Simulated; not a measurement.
# LuO6RuBa2, PBE: a self-consistent calculation at fixed positions

Program: an electronic-structure code (development build), plane waves with its own PAW datasets. The cell is strained, with displaced atoms. It was generated, and needn't be a real material.

## Input

Lengths are in Å, energies in eV and positions fractional. Keys for the starting density, mixing and convergence are left out.

```yaml
crystal:
  lattice:
    - [-2.7e-05, 4.146643, 4.145108]
    - [4.14245, 0.00321, 4.141871]
    - [4.148363, 4.149319, -0.002702]
  atoms:
    - { symbol: Lu, position: [0.003273, 0.013841, 0.981763] }
    - { symbol: O, position: [0.747748, 0.266063, 0.260729] }
    - { symbol: O, position: [0.2539, 0.733882, 0.272882] }
    - { symbol: O, position: [0.254771, 0.768715, 0.721846] }
    - { symbol: O, position: [0.731822, 0.256607, 0.740745] }
    - { symbol: O, position: [0.291066, 0.27633, 0.716939] }
    - { symbol: O, position: [0.729965, 0.761354, 0.251983] }
    - { symbol: Ru, position: [0.510558, 0.50524, 0.513264], spin: 2.0 }
    - { symbol: Ba, position: [0.24545, 0.243229, 0.264463] }
    - { symbol: Ba, position: [0.749442, 0.754719, 0.747339] }
kpoints:
  mp_grid: { grid: [4, 4, 4], shift: [0.0, 0.0, 0.0] }
magnetization:
  spin_polarized: true
scf:
  occupations: { method: fermi_dirac }
hamiltonian:
  pseudopotentials: { kind: paw }
  xc: pbe
basis:
  ecutwfc: 420
```

## Result

- Free energy: -35923.8691 eV per cell, -3592.3869 eV per atom (its zero depends on the PAW datasets)
- Energy extrapolated to zero smearing: -35923.8455 eV per cell
- Valence electrons: 97
- k-points at the start of the run: 36
- Spin: collinear
- Total spin moment of the cell: about 2.9 μB

Electrons near each atom are the smooth valence density's integral over a sphere (radii in Å: Lu 1.40, O 0.95, Ru 1.40, Ba 1.40). The spheres may overlap, only waves up to 11 Å⁻¹ are summed, and the values aren't ionic charges. The spin moments are the program's own, from other spheres that don't overlap.

| Atom | Electrons | Spin moment, μB |
|---|---|---|
| Lu 1 | 23.29 | 0.02 |
| O 2 | 5.66 | 0.09 |
| O 3 | 5.64 | 0.09 |
| O 4 | 5.72 | 0.10 |
| O 5 | 5.76 | 0.15 |
| O 6 | 5.72 | 0.16 |
| O 7 | 5.69 | 0.14 |
| Ru 8 | 15.91 | 1.30 |
| Ba 9 | 7.39 | 0.01 |
| Ba 10 | 7.38 | 0.01 |

Long-wave Fourier components of the smooth valence density, as its integral over the cell times exp(-iG·r), in electrons:

| h k l | d, Å | Re | Im |
|---|---|---|---|
| 0 0 1 | 4.791 | 4.00 | 3.19 |
| 1 0 0 | 4.787 | 5.50 | 0.49 |
| 1 1 1 | 4.787 | 5.19 | 2.51 |
| 0 1 0 | 4.782 | 7.59 | -1.32 |
| 1 0 1 | 4.146 | 31.2 | 1.16 |
| 0 1 1 | 4.145 | 31.3 | -0.26 |
| 1 1 0 | 4.145 | 31.6 | -2.13 |
| 1 1 2 | 2.934 | 23.7 | -0.44 |
| 1 0 -1 | 2.933 | 24.2 | 0.94 |
| 2 1 1 | 2.932 | 24.2 | -2.51 |
| 0 1 -1 | 2.931 | 23.7 | -2.86 |
| 1 -1 0 | 2.929 | 23.8 | 0.31 |
| 1 2 1 | 2.929 | 24.0 | 0.49 |
| 0 1 2 | 2.502 | 7.28 | 3.70 |

This state isn't known to be the ground state.
